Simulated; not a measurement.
# Cs4Si2As4, PBE: a self-consistent calculation at fixed positions

Program: an electronic-structure code (development build), plane waves with its own PAW datasets. The cell matches entry 1008523 of the Crystallography Open Database, at 1.049 times its volume per atom.

## Input

Lengths are in Å, energies in eV and positions fractional. Keys for the starting density, mixing and convergence are left out.

```yaml
crystal:
  lattice:
    - [0.0, 0.0, 6.522323]
    - [7.327454, -3.845834, 3.261161]
    - [7.327454, 3.845834, -3.261161]
  atoms:
    - { symbol: Cs, position: [0.3356, 0.0173, 0.6885] }
    - { symbol: Cs, position: [0.6644, 0.9827, 0.3115] }
    - { symbol: Cs, position: [0.1644, 0.6885, 0.0173] }
    - { symbol: Cs, position: [0.8356, 0.3115, 0.9827] }
    - { symbol: Si, position: [0.25, 0.5, 0.5] }
    - { symbol: Si, position: [0.75, 0.5, 0.5] }
    - { symbol: As, position: [0.3458, 0.7452, 0.4368] }
    - { symbol: As, position: [0.6542, 0.2548, 0.5632] }
    - { symbol: As, position: [0.1542, 0.4368, 0.7452] }
    - { symbol: As, position: [0.8458, 0.5632, 0.2548] }
kpoints:
  mp_grid: { grid: [4, 3, 3], shift: [0.5, 0.5, 0.5] }
magnetization:
  spin_polarized: false
scf:
  occupations: { method: fermi_dirac, width: 0.0385 }
  lower_state_search: "off"
hamiltonian:
  pseudopotentials: { kind: paw }
  xc: pbe
basis:
  ecutwfc: 420
```

## Result

- Free energy: -43383.9833 eV per cell, -4338.3983 eV per atom (its zero depends on the PAW datasets)
- Energy extrapolated to zero smearing: -43383.9833 eV per cell
- Valence electrons: 104
- k-points at the start of the run: 12
- Spin: not polarised

Electrons near each atom are the smooth valence density's integral over a sphere (radii in Å: Cs 1.40, Si 1.40, As 1.40). The spheres may overlap, only waves up to 11 Å⁻¹ are summed, and the values aren't ionic charges.

| Atom | Electrons |
|---|---|
| Cs 1 | 6.69 |
| Cs 2 | 6.69 |
| Cs 3 | 6.69 |
| Cs 4 | 6.69 |
| Si 5 | 3.41 |
| Si 6 | 3.41 |
| As 7 | 14.13 |
| As 8 | 14.13 |
| As 9 | 14.13 |
| As 10 | 14.13 |

Long-wave Fourier components of the smooth valence density, as its integral over the cell times exp(-iG·r), in electrons:

| h k l | d, Å | Re | Im |
|---|---|---|---|
| 0 1 1 | 7.327 | 21.8 | 0.00 |
| 0 0 1 | 6.811 | -24.0 | 0.00 |
| 0 1 0 | 6.811 | -24.0 | 0.00 |
| 0 2 1 | 4.124 | -8.96 | 0.00 |
| 0 1 2 | 4.124 | -8.96 | 0.00 |
| 1 1 1 | 4.116 | -20.3 | 0.00 |
| 1 2 0 | 4.116 | 20.3 | 0.00 |
| 1 -1 -1 | 4.116 | 20.3 | 0.00 |
| 1 0 -2 | 4.116 | -20.3 | 0.00 |
| 0 1 -1 | 3.846 | -21.7 | 0.00 |
| 0 2 2 | 3.664 | -40.8 | 0.00 |
| 0 0 2 | 3.405 | -2.02 | 0.00 |
| 0 2 0 | 3.405 | -2.02 | 0.00 |
| 2 1 -1 | 3.261 | 54.6 | 0.00 |

This state isn't known to be the ground state.
